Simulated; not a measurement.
# Hg2Nd2Cs2Se6, r2SCAN: a self-consistent calculation at fixed positions

Program: an electronic-structure code (development build), plane waves with its own PAW datasets. The cell is disordered. It was generated, and needn't be a real material.

## Input

Lengths are in Å, energies in eV and positions fractional. Keys for the starting density, mixing and convergence are left out.

```yaml
crystal:
  lattice:
    - [6.267881, -0.670196, -0.146936]
    - [0.172525, 9.258583, -1.892424]
    - [-1.802785, -0.158104, 7.087621]
  atoms:
    - { symbol: Hg, position: [0.367106, 0.388229, 0.864372] }
    - { symbol: Hg, position: [0.911419, 0.911219, 0.308895] }
    - { symbol: Nd, position: [0.570299, 0.787196, 0.864722] }
    - { symbol: Nd, position: [0.431235, 0.26379, 0.429873] }
    - { symbol: Cs, position: [0.107625, 0.046448, 0.881875] }
    - { symbol: Cs, position: [0.92644, 0.437742, 0.146068] }
    - { symbol: Se, position: [0.426583, 0.635322, 0.170679] }
    - { symbol: Se, position: [0.686734, 0.589342, 0.503055] }
    - { symbol: Se, position: [0.077567, 0.678342, 0.888644] }
    - { symbol: Se, position: [0.094737, 0.731037, 0.543598] }
    - { symbol: Se, position: [0.935946, 0.401006, 0.663816] }
    - { symbol: Se, position: [0.389315, 0.945436, 0.517815] }
kpoints:
  mp_grid: { grid: [3, 2, 3], shift: [0.0, 0.5, 0.0] }
magnetization:
  spin_polarized: false
scf:
  occupations: { method: fermi_dirac }
  lower_state_search: standard
hamiltonian:
  pseudopotentials: { kind: paw }
  xc: r2scan
basis:
  ecutwfc: 500
```

## Result

- Free energy: -86586.7002 eV per cell, -7215.5584 eV per atom (its zero depends on the PAW datasets)
- Energy extrapolated to zero smearing: -86586.2737 eV per cell
- Valence electrons: 182
- k-points at the start of the run: 9
- Spin: not polarised

Electrons near each atom are the smooth valence density's integral over a sphere (radii in Å: Hg 1.40, Nd 1.40, Cs 1.40, Se 1.40). The spheres may overlap, only waves up to 11 Å⁻¹ are summed, and the values aren't ionic charges.

| Atom | Electrons |
|---|---|
| Hg 1 | 18.62 |
| Hg 2 | 18.54 |
| Nd 3 | 11.42 |
| Nd 4 | 11.44 |
| Cs 5 | 6.69 |
| Cs 6 | 6.71 |
| Se 7 | 14.92 |
| Se 8 | 14.96 |
| Se 9 | 14.98 |
| Se 10 | 14.97 |
| Se 11 | 14.98 |
| Se 12 | 14.93 |

Long-wave Fourier components of the smooth valence density, as its integral over the cell times exp(-iG·r), in electrons:

| h k l | d, Å | Re | Im |
|---|---|---|---|
| 0 1 0 | 9.119 | -25.8 | 37.2 |
| 0 0 1 | 6.827 | -21.1 | 14.9 |
| 0 1 -1 | 6.272 | -21.8 | 14.3 |
| 1 0 0 | 6.012 | 2.37 | -16.3 |
| 1 -1 0 | 5.401 | 8.47 | -14.5 |
| 1 0 -1 | 5.350 | -16.2 | -18.5 |
| 0 1 1 | 4.906 | -5.21 | -20.9 |
| 1 1 -1 | 4.751 | 4.06 | 34.0 |
| 1 1 0 | 4.708 | 1.11 | 7.62 |
| 0 2 0 | 4.559 | -2.54 | 19.7 |
| 1 -1 -1 | 4.490 | 5.85 | 54.2 |
| 0 2 -1 | 4.326 | 6.03 | 2.17 |
| 1 -1 1 | 4.021 | 18.4 | 11.6 |
| 1 0 1 | 3.974 | 10.2 | -6.32 |

This state isn't known to be the ground state.
